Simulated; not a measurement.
# Sm3Pd3Tl3, PBE: a self-consistent calculation at fixed positions

Program: an electronic-structure code (development build), plane waves with its own PAW datasets. The cell is strained, with displaced atoms. It was generated, and needn't be a real material.

## Input

Lengths are in Å, energies in eV and positions fractional. Keys for the starting density, mixing and convergence are left out.

```yaml
crystal:
  lattice:
    - [7.670818, 0.010206, -0.000434]
    - [-3.826571, 6.658474, 0.010883]
    - [-0.000214, 0.006076, 3.795655]
  atoms:
    - { symbol: Sm, position: [0.583797, 0.008043, 0.536107], spin: 5.0 }
    - { symbol: Sm, position: [0.417786, 0.413327, 0.494228], spin: 5.0 }
    - { symbol: Sm, position: [0.009246, 0.590881, 0.488592], spin: 5.0 }
    - { symbol: Pd, position: [0.009558, 0.001519, 0.51328], spin: 1.0 }
    - { symbol: Tl, position: [0.227353, 0.99382, 0.996508], spin: 0.0 }
    - { symbol: Tl, position: [0.747837, 0.762153, 0.005525], spin: 0.0 }
    - { symbol: Tl, position: [0.009989, 0.255114, 0.957594], spin: 0.0 }
    - { symbol: Pd, position: [0.342476, 0.671117, 0.937073], spin: 1.0 }
    - { symbol: Pd, position: [0.670341, 0.346274, 0.018586], spin: 1.0 }
kpoints:
  mp_grid: { grid: [3, 3, 5], shift: [0.0, 0.0, 0.5] }
magnetization:
  spin_polarized: true
scf:
  occupations: { method: fermi_dirac }
hamiltonian:
  pseudopotentials: { kind: paw }
  xc: pbe
basis:
  ecutwfc: 420
```

## Result

- Free energy: -79988.5847 eV per cell, -8887.6205 eV per atom (its zero depends on the PAW datasets)
- Energy extrapolated to zero smearing: -79988.1980 eV per cell
- Valence electrons: 141
- k-points at the start of the run: 23
- Spin: collinear
- Total spin moment of the cell: about 17.4 μB

Electrons near each atom are the smooth valence density's integral over a sphere (radii in Å: Sm 1.40, Pd 1.40, Tl 1.40). The spheres may overlap, only waves up to 11 Å⁻¹ are summed, and the values aren't ionic charges. The spin moments are the program's own, from other spheres that don't overlap.

| Atom | Electrons | Spin moment, μB |
|---|---|---|
| Sm 1 | 13.82 | 5.50 |
| Sm 2 | 13.84 | 5.52 |
| Sm 3 | 13.82 | 5.52 |
| Pd 4 | 17.65 | -0.01 |
| Tl 5 | 11.58 | 0.00 |
| Tl 6 | 11.50 | 0.00 |
| Tl 7 | 11.51 | 0.00 |
| Pd 8 | 17.41 | -0.05 |
| Pd 9 | 17.37 | -0.05 |

Long-wave Fourier components of the smooth valence density, as its integral over the cell times exp(-iG·r), in electrons:

| h k l | d, Å | Re | Im |
|---|---|---|---|
| 0 1 0 | 6.663 | 1.37 | 0.80 |
| 1 0 0 | 6.656 | 2.01 | -1.58 |
| 1 -1 0 | 6.641 | 3.45 | -0.82 |
| 1 1 0 | 3.849 | 20.7 | 1.28 |
| 1 -2 0 | 3.840 | 20.6 | 3.76 |
| 2 -1 0 | 3.835 | 19.2 | -5.79 |
| 0 0 1 | 3.796 | 6.50 | 8.22 |
| 0 2 0 | 3.332 | 11.6 | 2.09 |
| 2 0 0 | 3.328 | 12.4 | -5.10 |
| 2 -2 0 | 3.320 | 10.5 | -1.57 |
| 0 1 1 | 3.303 | -13.2 | 3.53 |
| 1 0 1 | 3.299 | -5.06 | 1.11 |
| 1 -1 -1 | 3.298 | 0.66 | 3.24 |
| 1 0 -1 | 3.295 | -14.4 | 3.33 |

This state isn't known to be the ground state. An open f shell has many self-consistent states, and a run often ends in a higher one.
